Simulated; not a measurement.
# Nd2S2Bi2F2Au, PBE: a self-consistent calculation at fixed positions

Program: an electronic-structure code (development build), plane waves with its own PAW datasets. The cell is a crystal's, with a point defect. It was generated, and needn't be a real material.

## Input

Lengths are in Å, energies in eV and positions fractional. Keys for the starting density, mixing and convergence are left out.

```yaml
crystal:
  lattice:
    - [4.28515, -0.05075, 0.015758]
    - [-0.05075, 4.359318, -0.062323]
    - [0.034492, -0.136415, 9.486753]
  atoms:
    - { symbol: Nd, position: [0.249884, 0.252019, 0.169392], spin: 3.0 }
    - { symbol: Nd, position: [0.750575, 0.745608, 0.835305], spin: -3.0 }
    - { symbol: S, position: [0.251801, 0.242291, 0.66874], spin: 0.0 }
    - { symbol: S, position: [0.740994, 0.747219, 0.331955], spin: 0.0 }
    - { symbol: Bi, position: [0.244784, 0.746159, 0.999719], spin: 0.0 }
    - { symbol: Bi, position: [0.753074, 0.268652, 0.004714], spin: 0.0 }
    - { symbol: F, position: [0.247781, 0.741828, 0.499496], spin: 0.0 }
    - { symbol: F, position: [0.766701, 0.249253, 0.499055], spin: 0.0 }
    - { symbol: Au, position: [0.4337, 0.001611, 0.440896], spin: 0.0 }
kpoints:
  mp_grid: { grid: [4, 4, 2], shift: [0.5, 0.5, 0.5] }
magnetization:
  spin_polarized: true
  magnetic_field: 48.47
scf:
  occupations: { method: fermi_dirac }
hamiltonian:
  pseudopotentials: { kind: paw }
  xc: pbe
total_charge: -2
basis:
  ecutwfc: 420
```

## Result

- Free energy: -55983.0249 eV per cell, -6220.3361 eV per atom (its zero depends on the PAW datasets)
- Energy extrapolated to zero smearing: -55982.8845 eV per cell
- Valence electrons: 105
- k-points at the start of the run: 16
- Spin: collinear
- Total spin moment of the cell: about 0.1 μB

Electrons near each atom are the smooth valence density's integral over a sphere (radii in Å: Nd 1.40, S 1.32, Bi 1.40, F 0.96, Au 1.40). The spheres may overlap, only waves up to 11 Å⁻¹ are summed, and the values aren't ionic charges. The spin moments are the program's own, from other spheres that don't overlap.

| Atom | Electrons | Spin moment, μB |
|---|---|---|
| Nd 1 | 12.24 | 3.28 |
| Nd 2 | 12.19 | -3.28 |
| S 3 | 5.33 | 0.04 |
| S 4 | 5.91 | -0.01 |
| Bi 5 | 13.68 | 0.00 |
| Bi 6 | 13.67 | 0.00 |
| F 7 | 7.49 | 0.00 |
| F 8 | 6.83 | 0.00 |
| Au 9 | 20.55 | 0.01 |

Long-wave Fourier components of the smooth valence density, as its integral over the cell times exp(-iG·r), in electrons:

| h k l | d, Å | Re | Im |
|---|---|---|---|
| 0 0 1 | 9.484 | 4.80 | -7.13 |
| 0 0 2 | 4.742 | 32.0 | 10.1 |
| 0 1 0 | 4.357 | 12.7 | -0.29 |
| 1 0 0 | 4.284 | -12.3 | -5.92 |
| 0 1 -1 | 4.003 | -5.52 | 5.61 |
| 0 1 1 | 3.917 | -23.1 | -4.41 |
| 1 0 1 | 3.914 | 1.59 | 10.3 |
| 1 0 -1 | 3.894 | 21.8 | 0.59 |
| 0 1 -2 | 3.255 | 26.0 | -7.87 |
| 1 0 2 | 3.190 | -20.5 | -10.8 |
| 1 0 -2 | 3.168 | 6.78 | 4.46 |
| 0 1 2 | 3.164 | -10.4 | 8.35 |
| 0 0 3 | 3.161 | -8.23 | -11.1 |
| 1 -1 0 | 3.091 | -18.7 | -5.24 |

This state isn't known to be the ground state. An open f shell has many self-consistent states, and a run often ends in a higher one.
